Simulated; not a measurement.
# F6KRb2Bi, a composed functional: a self-consistent calculation at fixed positions

Program: an electronic-structure code (development build), plane waves with its own PAW datasets. The cell is strained, with displaced atoms. It was generated, and needn't be a real material.

## Input

Lengths are in Å, energies in eV and positions fractional. Keys for the starting density, mixing and convergence are left out.

```yaml
crystal:
  lattice:
    - [-0.114595, 4.840969, 4.803454]
    - [4.74283, -0.052839, 4.741698]
    - [4.730722, 4.767105, -0.040731]
  atoms:
    - { symbol: F, position: [0.764108, 0.217849, 0.25974] }
    - { symbol: F, position: [0.27318, 0.749022, 0.225774] }
    - { symbol: F, position: [0.246459, 0.733682, 0.769769] }
    - { symbol: F, position: [0.772243, 0.27196, 0.735261] }
    - { symbol: F, position: [0.221905, 0.241828, 0.769459] }
    - { symbol: F, position: [0.766125, 0.771517, 0.233851] }
    - { symbol: K, position: [0.471572, 0.517892, 0.470634] }
    - { symbol: Rb, position: [0.271195, 0.247837, 0.243982] }
    - { symbol: Rb, position: [0.75802, 0.748124, 0.724524] }
    - { symbol: Bi, position: [0.997842, 0.981903, 0.019262] }
kpoints:
  mp_grid: { grid: [3, 3, 3], shift: [0.0, 0.0, 0.5] }
magnetization:
  spin_polarized: false
scf:
  occupations: { method: gaussian, width: 0.0732 }
  lower_state_search: "off"
hamiltonian:
  pseudopotentials: { kind: paw }
  xc: { exchange: pbe, correlation: lyp }
basis:
  ecutwfc: 420
```

## Result

- Free energy: -25319.4550 eV per cell, -2531.9455 eV per atom (its zero depends on the PAW datasets)
- Energy extrapolated to zero smearing: -25319.4550 eV per cell
- Valence electrons: 84
- k-points at the start of the run: 14
- Spin: not polarised

Electrons near each atom are the smooth valence density's integral over a sphere (radii in Å: F 0.96, K 1.40, Rb 1.40, Bi 1.40). The spheres may overlap, only waves up to 11 Å⁻¹ are summed, and the values aren't ionic charges.

| Atom | Electrons |
|---|---|
| F 1 | 6.66 |
| F 2 | 6.69 |
| F 3 | 6.65 |
| F 4 | 6.63 |
| F 5 | 6.66 |
| F 6 | 6.69 |
| K 7 | 8.00 |
| Rb 8 | 7.40 |
| Rb 9 | 7.40 |
| Bi 10 | 12.56 |

Long-wave Fourier components of the smooth valence density, as its integral over the cell times exp(-iG·r), in electrons:

| h k l | d, Å | Re | Im |
|---|---|---|---|
| 1 0 0 | 5.645 | 6.55 | -1.06 |
| 0 1 0 | 5.549 | 5.30 | 2.16 |
| 0 0 1 | 5.532 | 5.91 | -2.67 |
| 1 1 1 | 5.469 | 9.22 | -1.80 |
| 1 0 1 | 4.829 | 17.8 | 0.13 |
| 1 1 0 | 4.792 | 18.3 | 1.70 |
| 0 1 1 | 4.792 | 18.4 | -1.70 |
| 1 -1 0 | 3.447 | 12.4 | 3.75 |
| 1 0 -1 | 3.425 | 12.1 | -5.09 |
| 2 1 1 | 3.408 | 12.4 | 4.15 |
| 0 1 -1 | 3.395 | 11.8 | 5.01 |
| 1 1 2 | 3.358 | 11.4 | 2.54 |
| 1 2 1 | 3.353 | 12.1 | -1.08 |
| 2 0 1 | 2.938 | 6.94 | -3.37 |

This state isn't known to be the ground state.
